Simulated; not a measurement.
# Bi2Na2Ti2O, r2SCAN: a self-consistent calculation at fixed positions

Program: an electronic-structure code (development build), plane waves with its own PAW datasets. The cell is a known structure type with other elements put in, then strained and with its atoms displaced. It was generated, and needn't be a real material.

## Input

Lengths are in Å, energies in eV and positions fractional. Keys for the starting density, mixing and convergence are left out.

```yaml
crystal:
  lattice:
    - [0.026581, 4.322257, 0.010558]
    - [4.263199, 0.026581, 0.022503]
    - [2.100027, 2.15337, -8.508672]
  atoms:
    - { symbol: Bi, position: [0.124173, 0.12308, 0.755706] }
    - { symbol: Bi, position: [0.866263, 0.871531, 0.238968] }
    - { symbol: Na, position: [0.30422, 0.322025, 0.371059] }
    - { symbol: Na, position: [0.675636, 0.681502, 0.636221] }
    - { symbol: Ti, position: [0.497049, 0.023211, 0.995599] }
    - { symbol: Ti, position: [0.996989, 0.516651, 0.99528] }
    - { symbol: O, position: [0.498635, 0.501787, 0.9981] }
kpoints:
  mp_grid: { grid: [4, 4, 2], shift: [0.5, 0.0, 0.0] }
magnetization:
  spin_polarized: true
scf:
  occupations: { method: fermi_dirac, width: 0.0813 }
hamiltonian:
  pseudopotentials: { kind: paw }
  xc: r2scan
basis:
  ecutwfc: 500
```

## Result

- Free energy: -33381.6944 eV per cell, -4768.8135 eV per atom (its zero depends on the PAW datasets)
- Energy extrapolated to zero smearing: -33381.6712 eV per cell
- Valence electrons: 78
- k-points at the start of the run: 16
- Spin: collinear
- Total spin moment of the cell: about 1.8 μB

Electrons near each atom are the smooth valence density's integral over a sphere (radii in Å: Bi 1.40, Na 1.40, Ti 1.40, O 0.95). The spheres may overlap, only waves up to 11 Å⁻¹ are summed, and the values aren't ionic charges. The spin moments are the program's own, from other spheres that don't overlap.

| Atom | Electrons | Spin moment, μB |
|---|---|---|
| Bi 1 | 13.07 | -0.05 |
| Bi 2 | 13.05 | -0.05 |
| Na 3 | 8.24 | 0.00 |
| Na 4 | 8.24 | 0.00 |
| Ti 5 | 10.86 | 0.60 |
| Ti 6 | 10.82 | 0.69 |
| O 7 | 5.70 | -0.03 |

Long-wave Fourier components of the smooth valence density, as its integral over the cell times exp(-iG·r), in electrons:

| h k l | d, Å | Re | Im |
|---|---|---|---|
| 0 0 1 | 8.525 | 18.0 | 0.99 |
| 0 0 2 | 4.262 | 0.39 | 0.51 |
| 1 0 0 | 4.194 | 3.68 | 0.03 |
| 1 0 1 | 4.185 | 4.80 | 0.42 |
| 0 1 0 | 4.146 | 3.35 | 0.01 |
| 0 1 1 | 4.125 | 4.89 | 0.33 |
| 1 0 -1 | 3.448 | -4.16 | 0.97 |
| 1 0 2 | 3.432 | -2.52 | -0.58 |
| 0 1 -1 | 3.427 | -3.69 | -0.05 |
| 0 1 2 | 3.393 | -2.92 | -1.73 |
| 1 1 1 | 3.054 | 19.4 | 2.62 |
| 1 -1 0 | 3.016 | 19.3 | -0.82 |
| 1 1 0 | 2.885 | -18.7 | 1.03 |
| 1 1 2 | 2.865 | -16.5 | 0.90 |

This state isn't known to be the ground state.
